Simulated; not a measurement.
# Rb3Se2O6Br, LDA: a self-consistent calculation at fixed positions

Program: an electronic-structure code (development build), plane waves with its own PAW datasets. The cell is a crystal's, with a point defect. It was generated, and needn't be a real material.

## Input

Lengths are in Å, energies in eV and positions fractional. Keys for the starting density, mixing and convergence are left out.

```yaml
crystal:
  lattice:
    - [6.070911, 0.005713, 0.0169]
    - [-3.030508, 5.25635, -0.010686]
    - [-3.014537, 1.747269, 6.898749]
  atoms:
    - { symbol: Rb, position: [0.998695, 0.018984, 0.995677] }
    - { symbol: Rb, position: [0.824183, 0.19421, 0.40965] }
    - { symbol: Rb, position: [0.200712, 0.775432, 0.600278] }
    - { symbol: Se, position: [0.619261, 0.369908, 0.897377] }
    - { symbol: Se, position: [0.368399, 0.63583, 0.104327] }
    - { symbol: O, position: [0.728254, 0.231676, 0.794777] }
    - { symbol: O, position: [0.739082, 0.706, 0.76944] }
    - { symbol: O, position: [0.266341, 0.249417, 0.796858] }
    - { symbol: O, position: [0.283636, 0.749444, 0.238451] }
    - { symbol: O, position: [0.693679, 0.737863, 0.221827] }
    - { symbol: O, position: [0.271323, 0.300219, 0.214091] }
    - { symbol: Br, position: [0.506358, 0.489396, 0.526301] }
kpoints:
  mp_grid: { grid: [4, 4, 3], shift: [0.0, 0.0, 0.0] }
magnetization:
  spin_polarized: false
scf:
  occupations: { method: fermi_dirac }
  lower_state_search: "off"
hamiltonian:
  pseudopotentials: { kind: paw }
  xc: lda
basis:
  ecutwfc: 420
```

## Result

- Free energy: -26298.2732 eV per cell, -2191.5228 eV per atom (its zero depends on the PAW datasets)
- Energy extrapolated to zero smearing: -26298.2393 eV per cell
- Valence electrons: 102
- k-points at the start of the run: 26
- Spin: not polarised

Electrons near each atom are the smooth valence density's integral over a sphere (radii in Å: Rb 1.40, Se 1.40, O 0.95, Br 1.40). The spheres may overlap, only waves up to 11 Å⁻¹ are summed, and the values aren't ionic charges.

| Atom | Electrons |
|---|---|
| Rb 1 | 7.77 |
| Rb 2 | 7.43 |
| Rb 3 | 7.44 |
| Se 4 | 16.06 |
| Se 5 | 16.47 |
| O 6 | 5.60 |
| O 7 | 5.61 |
| O 8 | 5.61 |
| O 9 | 5.60 |
| O 10 | 5.67 |
| O 11 | 5.64 |
| Br 12 | 6.06 |

Long-wave Fourier components of the smooth valence density, as its integral over the cell times exp(-iG·r), in electrons:

| h k l | d, Å | Re | Im |
|---|---|---|---|
| 0 0 1 | 6.908 | 19.2 | 1.09 |
| 1 0 0 | 5.106 | -17.9 | -1.12 |
| 0 1 0 | 5.099 | -16.1 | -0.39 |
| 1 -1 -1 | 5.086 | -14.5 | -1.21 |
| 1 -1 0 | 4.696 | 10.4 | 3.74 |
| 0 1 1 | 4.688 | 10.0 | -2.60 |
| 1 0 -1 | 4.684 | 7.12 | -1.36 |
| 1 0 1 | 3.700 | -23.0 | 0.20 |
| 0 1 -1 | 3.692 | -21.1 | -2.29 |
| 1 -1 -2 | 3.679 | -21.5 | -0.39 |
| 0 0 2 | 3.454 | -8.25 | 0.72 |
| 1 -1 1 | 3.262 | 29.5 | 0.65 |
| 0 1 2 | 3.254 | 29.1 | -0.31 |
| 1 0 -2 | 3.249 | 28.0 | -1.00 |

This state isn't known to be the ground state.
